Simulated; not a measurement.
# Tm2As4Cu2, PBE: a self-consistent calculation at fixed positions

Program: an electronic-structure code (development build), plane waves with its own PAW datasets. The cell is strained, with displaced atoms. It was generated, and needn't be a real material.

## Input

Lengths are in Å, energies in eV and positions fractional. Keys for the starting density, mixing and convergence are left out.

```yaml
crystal:
  lattice:
    - [3.870061, -0.008456, 0.001144]
    - [-0.008456, 3.834257, 0.013124]
    - [0.002903, 0.033297, 9.910212]
  atoms:
    - { symbol: Tm, position: [0.169583, 0.269502, 0.236946] }
    - { symbol: Tm, position: [0.768921, 0.75843, 0.783969] }
    - { symbol: As, position: [0.709694, 0.257849, 0.983031] }
    - { symbol: As, position: [0.26215, 0.814741, 0.010052] }
    - { symbol: As, position: [0.710484, 0.726464, 0.331464] }
    - { symbol: As, position: [0.293135, 0.27772, 0.654546] }
    - { symbol: Cu, position: [0.737594, 0.216966, 0.517746] }
    - { symbol: Cu, position: [0.228556, 0.806299, 0.492935] }
kpoints:
  mp_grid: { grid: [5, 5, 2], shift: [0.0, 0.5, 0.0] }
magnetization:
  spin_polarized: false
scf:
  occupations: { method: fermi_dirac }
  lower_state_search: "off"
hamiltonian:
  pseudopotentials: { kind: paw }
  xc: pbe
basis:
  ecutwfc: 420
```

## Result

- Free energy: -58502.4203 eV per cell, -7312.8025 eV per atom (its zero depends on the PAW datasets)
- Energy extrapolated to zero smearing: -58502.0553 eV per cell
- Valence electrons: 144
- k-points at the start of the run: 26
- Spin: not polarised

Electrons near each atom are the smooth valence density's integral over a sphere (radii in Å: Tm 1.40, As 1.40, Cu 1.40). The spheres may overlap, only waves up to 11 Å⁻¹ are summed, and the values aren't ionic charges.

| Atom | Electrons |
|---|---|
| Tm 1 | 20.98 |
| Tm 2 | 20.98 |
| As 3 | 14.19 |
| As 4 | 14.12 |
| As 5 | 14.29 |
| As 6 | 14.37 |
| Cu 7 | 18.83 |
| Cu 8 | 18.73 |

Long-wave Fourier components of the smooth valence density, as its integral over the cell times exp(-iG·r), in electrons:

| h k l | d, Å | Re | Im |
|---|---|---|---|
| 0 0 1 | 9.910 | -16.9 | 0.76 |
| 0 0 2 | 4.955 | 10.3 | 2.75 |
| 1 0 0 | 3.870 | 1.96 | 1.98 |
| 0 1 0 | 3.834 | 7.89 | -1.41 |
| 1 0 1 | 3.606 | -18.1 | -4.11 |
| 1 0 -1 | 3.604 | 17.4 | 9.75 |
| 0 1 1 | 3.584 | -13.8 | 5.38 |
| 0 1 -1 | 3.568 | 8.13 | 0.13 |
| 0 0 3 | 3.303 | -1.75 | 9.96 |
| 1 0 2 | 3.051 | -34.7 | -2.95 |
| 1 0 -2 | 3.049 | 15.8 | -2.79 |
| 0 1 2 | 3.042 | -14.0 | -1.24 |
| 0 1 -2 | 3.022 | 42.0 | -1.60 |
| 1 -1 0 | 2.730 | 1.60 | -2.86 |

This state isn't known to be the ground state.
